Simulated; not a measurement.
# Cr2Si2Ho, PBE: a self-consistent calculation at fixed positions

Program: an electronic-structure code (development build), plane waves with its own PAW datasets. The cell is a crystal's, with a point defect. It was generated, and needn't be a real material.

## Input

Lengths are in Å, energies in eV and positions fractional. Keys for the starting density, mixing and convergence are left out.

```yaml
crystal:
  lattice:
    - [0.03876, 3.975611, 0.013548]
    - [3.920332, 0.03876, 4.5e-05]
    - [1.979485, 1.988732, -5.433888]
  atoms:
    - { symbol: Cr, position: [0.375941, 0.390608, 0.216964] }
    - { symbol: Si, position: [0.632748, 0.637678, 0.765877] }
    - { symbol: Ho, position: [0.973071, 0.0093, 0.990908] }
    - { symbol: Cr, position: [0.733255, 0.2838, 0.479204] }
    - { symbol: Si, position: [0.26999, 0.736616, 0.497672] }
kpoints:
  mp_grid: { grid: [5, 5, 4], shift: [0.5, 0.0, 0.5] }
magnetization:
  spin_polarized: false
scf:
  occupations: { method: fermi_dirac }
  lower_state_search: "off"
hamiltonian:
  pseudopotentials: { kind: paw }
  xc: pbe
basis:
  ecutwfc: 420
```

## Result

- Free energy: -19344.5451 eV per cell, -3868.9090 eV per atom (its zero depends on the PAW datasets)
- Energy extrapolated to zero smearing: -19344.1788 eV per cell
- Valence electrons: 57
- k-points at the start of the run: 50
- Spin: not polarised

Electrons near each atom are the smooth valence density's integral over a sphere (radii in Å: Cr 1.40, Si 1.40, Ho 1.40). The spheres may overlap, only waves up to 11 Å⁻¹ are summed, and the values aren't ionic charges.

| Atom | Electrons |
|---|---|
| Cr 1 | 13.61 |
| Si 2 | 3.65 |
| Ho 3 | 18.99 |
| Cr 4 | 13.52 |
| Si 5 | 3.52 |

Long-wave Fourier components of the smooth valence density, as its integral over the cell times exp(-iG·r), in electrons:

| h k l | d, Å | Re | Im |
|---|---|---|---|
| 0 0 1 | 5.441 | 5.86 | -9.88 |
| 1 0 0 | 3.742 | 5.08 | 5.34 |
| 1 0 1 | 3.725 | 7.42 | -0.30 |
| 0 1 1 | 3.688 | 6.68 | 14.6 |
| 0 1 0 | 3.688 | 3.57 | -15.0 |
| 1 1 1 | 2.819 | 12.7 | 2.68 |
| 1 -1 0 | 2.764 | 12.9 | 1.11 |
| 0 0 2 | 2.720 | 13.0 | 0.46 |
| 1 0 -1 | 2.688 | 17.6 | -13.1 |
| 1 0 2 | 2.670 | 12.4 | 18.1 |
| 0 1 2 | 2.662 | 17.0 | -0.15 |
| 0 1 -1 | 2.662 | 19.8 | -1.15 |
| 1 1 0 | 2.508 | 21.2 | 7.95 |
| 1 1 2 | 2.498 | 22.7 | -3.36 |

This state isn't known to be the ground state.
